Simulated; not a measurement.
# F6VHf, PBE +U: a self-consistent calculation at fixed positions

Program: an electronic-structure code (development build), plane waves with its own PAW datasets. The cell is strained, with displaced atoms. It was generated, and needn't be a real material.

## Input

Lengths are in Å, energies in eV and positions fractional. Keys for the starting density, mixing and convergence are left out.

```yaml
crystal:
  lattice:
    - [-0.002481, 3.931388, 3.927747]
    - [3.930256, 0.001844, 3.923422]
    - [3.930718, 3.927526, 0.001381]
  atoms:
    - { symbol: F, position: [0.253171, 0.287552, 0.732789] }
    - { symbol: F, position: [0.781363, 0.749918, 0.228107] }
    - { symbol: F, position: [0.774549, 0.24113, 0.239061] }
    - { symbol: F, position: [0.250826, 0.761484, 0.750717] }
    - { symbol: F, position: [0.220948, 0.749362, 0.281146] }
    - { symbol: F, position: [0.744566, 0.24986, 0.742732] }
    - { symbol: V, position: [0.505438, 0.554951, 0.476175] }
    - { symbol: Hf, position: [0.011173, 0.004589, 0.993425] }
kpoints:
  mp_grid: { grid: [4, 4, 4], shift: [0.5, 0.5, 0.5] }
magnetization:
  spin_polarized: true
scf:
  occupations: { method: fermi_dirac }
hamiltonian:
  pseudopotentials: { kind: paw }
  xc: pbe
  hubbard:
    projectors: all-electron-ortho-atomic
    sites: [{ species: V, l: d, u_eff: 1.21 }]
basis:
  ecutwfc: 420
```

## Result

- Free energy: -23492.0068 eV per cell, -2936.5008 eV per atom (its zero depends on the PAW datasets)
- Energy extrapolated to zero smearing: -23492.0067 eV per cell
- Valence electrons: 81
- k-points at the start of the run: 32
- Spin: collinear
- Total spin moment of the cell: about 3.0 μB

Electrons near each atom are the smooth valence density's integral over a sphere (radii in Å: F 0.96, V 1.40, Hf 1.40). The spheres may overlap, only waves up to 11 Å⁻¹ are summed, and the values aren't ionic charges. The spin moments are the program's own, from other spheres that don't overlap.

| Atom | Electrons | Spin moment, μB |
|---|---|---|
| F 1 | 6.76 | 0.01 |
| F 2 | 6.86 | 0.02 |
| F 3 | 6.80 | 0.00 |
| F 4 | 6.85 | 0.01 |
| F 5 | 6.82 | 0.02 |
| F 6 | 6.77 | 0.01 |
| V 7 | 12.93 | 2.00 |
| Hf 8 | 24.90 | 0.03 |

Eigenvalues of the Hubbard occupation matrices (spin up; spin down):

- V 7 3d: 0.13 0.14 0.97 0.98 0.98; 0.04 0.04 0.05 0.11 0.12

Long-wave Fourier components of the smooth valence density, as its integral over the cell times exp(-iG·r), in electrons:

| h k l | d, Å | Re | Im |
|---|---|---|---|
| 1 0 0 | 4.540 | 13.7 | -1.22 |
| 1 1 1 | 4.536 | 10.1 | 1.11 |
| 0 0 1 | 4.534 | 9.91 | -0.47 |
| 0 1 0 | 4.534 | 10.6 | 2.96 |
| 0 1 1 | 3.932 | 41.5 | -2.78 |
| 1 0 1 | 3.929 | 41.7 | -0.27 |
| 1 1 0 | 3.925 | 41.2 | -2.51 |
| 1 -1 0 | 2.780 | 13.5 | 1.51 |
| 1 0 -1 | 2.779 | 13.8 | 2.16 |
| 2 1 1 | 2.779 | 13.8 | -4.92 |
| 1 1 2 | 2.778 | 14.0 | -0.05 |
| 1 2 1 | 2.777 | 12.9 | -2.42 |
| 0 1 -1 | 2.775 | 13.3 | -3.68 |
| 1 -1 -1 | 2.372 | 9.74 | -2.07 |

This state isn't known to be the ground state.
